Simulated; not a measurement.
# KZn4C3, a composed functional: a self-consistent calculation at fixed positions

Program: an electronic-structure code (development build), plane waves with its own PAW datasets. The cell is a known structure type with other elements put in, then strained and with its atoms displaced. It was generated, and needn't be a real material.

## Input

Lengths are in Å, energies in eV and positions fractional. Keys for the starting density, mixing and convergence are left out.

```yaml
crystal:
  lattice:
    - [3.706725, 0.00281, -0.02009]
    - [-1.850929, 3.231217, 0.002274]
    - [-0.05821, -2.180353, 10.571186]
  atoms:
    - { symbol: K, position: [0.435695, 0.969092, 0.496772] }
    - { symbol: Zn, position: [0.288219, 0.600583, 0.919091] }
    - { symbol: Zn, position: [0.669897, 0.370357, 0.084541] }
    - { symbol: Zn, position: [0.06789, 0.10601, 0.250173] }
    - { symbol: Zn, position: [0.906255, 0.774987, 0.734027] }
    - { symbol: C, position: [0.261591, 0.504405, 0.71716] }
    - { symbol: C, position: [0.723031, 0.525884, 0.297291] }
    - { symbol: C, position: [0.029035, 0.033119, 0.987504] }
kpoints:
  mp_grid: { grid: [6, 6, 2], shift: [0.0, 0.5, 0.0] }
magnetization:
  spin_polarized: false
scf:
  occupations: { method: fermi_dirac }
  lower_state_search: "off"
hamiltonian:
  pseudopotentials: { kind: paw }
  xc:
    exchange: { pbe: { weight: 1.0, kappa: 0.625, mu: 0.1255 } }
    correlation: pbe
basis:
  ecutwfc: 420
```

## Result

- Free energy: -15342.3821 eV per cell, -1917.7978 eV per atom (its zero depends on the PAW datasets)
- Energy extrapolated to zero smearing: -15342.3103 eV per cell
- Valence electrons: 69
- k-points at the start of the run: 36
- Spin: not polarised

Electrons near each atom are the smooth valence density's integral over a sphere (radii in Å: K 1.40, Zn 1.40, C 1.06). The spheres may overlap, only waves up to 11 Å⁻¹ are summed, and the values aren't ionic charges.

| Atom | Electrons |
|---|---|
| K 1 | 7.90 |
| Zn 2 | 11.46 |
| Zn 3 | 11.32 |
| Zn 4 | 11.42 |
| Zn 5 | 11.48 |
| C 6 | 3.47 |
| C 7 | 3.42 |
| C 8 | 3.42 |

Long-wave Fourier components of the smooth valence density, as its integral over the cell times exp(-iG·r), in electrons:

| h k l | d, Å | Re | Im |
|---|---|---|---|
| 0 0 1 | 10.566 | 12.4 | -0.07 |
| 0 0 2 | 5.283 | -5.70 | -0.93 |
| 0 0 3 | 3.522 | 3.74 | 0.17 |
| 0 1 -1 | 3.217 | 6.17 | 2.39 |
| 1 -1 0 | 3.199 | 6.47 | -5.48 |
| 1 0 0 | 3.197 | 5.70 | -2.19 |
| 0 1 0 | 3.164 | -2.08 | 3.01 |
| 1 0 -1 | 3.160 | -2.97 | -0.75 |
| 1 -1 1 | 3.145 | -2.76 | -1.34 |
| 0 1 -2 | 2.998 | 4.97 | -2.42 |
| 1 -1 -1 | 2.985 | 5.45 | 4.89 |
| 1 0 1 | 2.969 | 5.03 | 0.97 |
| 1 0 -2 | 2.883 | -31.0 | -4.31 |
| 0 1 1 | 2.874 | -30.4 | -8.79 |

This state isn't known to be the ground state.
